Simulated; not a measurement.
# AsF6Cr, r2SCAN +U: a self-consistent calculation at fixed positions

Program: an electronic-structure code (development build), plane waves with its own PAW datasets. The cell is a known structure type with other elements put in, at an estimated volume. It was generated, and needn't be a real material.

## Input

Lengths are in Å, energies in eV and positions fractional. Keys for the starting density, mixing and convergence are left out.

```yaml
crystal:
  lattice:
    - [3.50288739, 2.022392, 2.27439136]
    - [-3.50288739, 2.022392, 2.27439136]
    - [0.0, -4.04478399, 2.27439136]
  atoms:
    - { symbol: As, position: [0.5, 0.5, 0.5] }
    - { symbol: F, position: [0.26, 0.897, 0.26] }
    - { symbol: F, position: [0.26, 0.26, 0.897] }
    - { symbol: F, position: [0.897, 0.26, 0.26] }
    - { symbol: F, position: [0.74, 0.103, 0.74] }
    - { symbol: F, position: [0.103, 0.74, 0.74] }
    - { symbol: F, position: [0.74, 0.74, 0.103] }
    - { symbol: Cr, position: [0.0, 0.0, 0.0] }
kpoints:
  mp_grid: { grid: [4, 4, 4], shift: [0.0, 0.0, 0.0] }
magnetization:
  spin_polarized: false
scf:
  occupations: { method: fermi_dirac, width: 0.0759 }
  lower_state_search: "off"
hamiltonian:
  pseudopotentials: { kind: paw }
  xc: r2scan
  hubbard:
    projectors: all-electron-ortho-atomic
    sites: [{ species: Cr, l: d, u: 6.2, j: 0.81 }]
basis:
  ecutwfc: 500
```

## Result

- Free energy: -13096.9974 eV per cell, -1637.1247 eV per atom (its zero depends on the PAW datasets)
- Energy extrapolated to zero smearing: -13096.9682 eV per cell
- Valence electrons: 71
- k-points at the start of the run: 13
- Spin: not polarised

Electrons near each atom are the smooth valence density's integral over a sphere (radii in Å: As 1.40, F 0.96, Cr 1.40). The spheres may overlap, only waves up to 11 Å⁻¹ are summed, and the values aren't ionic charges.

| Atom | Electrons |
|---|---|
| As 1 | 13.00 |
| F 2 | 6.76 |
| F 3 | 6.76 |
| F 4 | 6.76 |
| F 5 | 6.76 |
| F 6 | 6.76 |
| F 7 | 6.76 |
| Cr 8 | 16.59 |

Eigenvalues of the Hubbard occupation matrices (for one spin):

- Cr 8 3d: 0.19 0.19 0.33 0.33 0.95

Long-wave Fourier components of the smooth valence density, as its integral over the cell times exp(-iG·r), in electrons:

| h k l | d, Å | Re | Im |
|---|---|---|---|
| 0 1 0 | 4.534 | 7.76 | 0.00 |
| 1 0 0 | 4.534 | 7.76 | 0.00 |
| 0 0 1 | 4.534 | 7.76 | 0.00 |
| 0 1 -1 | 3.503 | 17.1 | 0.00 |
| 1 0 -1 | 3.503 | 17.1 | 0.00 |
| 1 -1 0 | 3.503 | 17.1 | 0.00 |
| 0 1 1 | 2.974 | 19.7 | 0.00 |
| 1 0 1 | 2.974 | 19.7 | 0.00 |
| 1 1 0 | 2.974 | 19.7 | 0.00 |
| 1 1 -1 | 2.772 | 8.47 | 0.00 |
| 1 -1 1 | 2.772 | 8.47 | 0.00 |
| 1 -1 -1 | 2.772 | 8.47 | 0.00 |
| 1 1 1 | 2.274 | -24.1 | 0.00 |
| 0 2 0 | 2.267 | -0.14 | 0.00 |

This state isn't known to be the ground state.
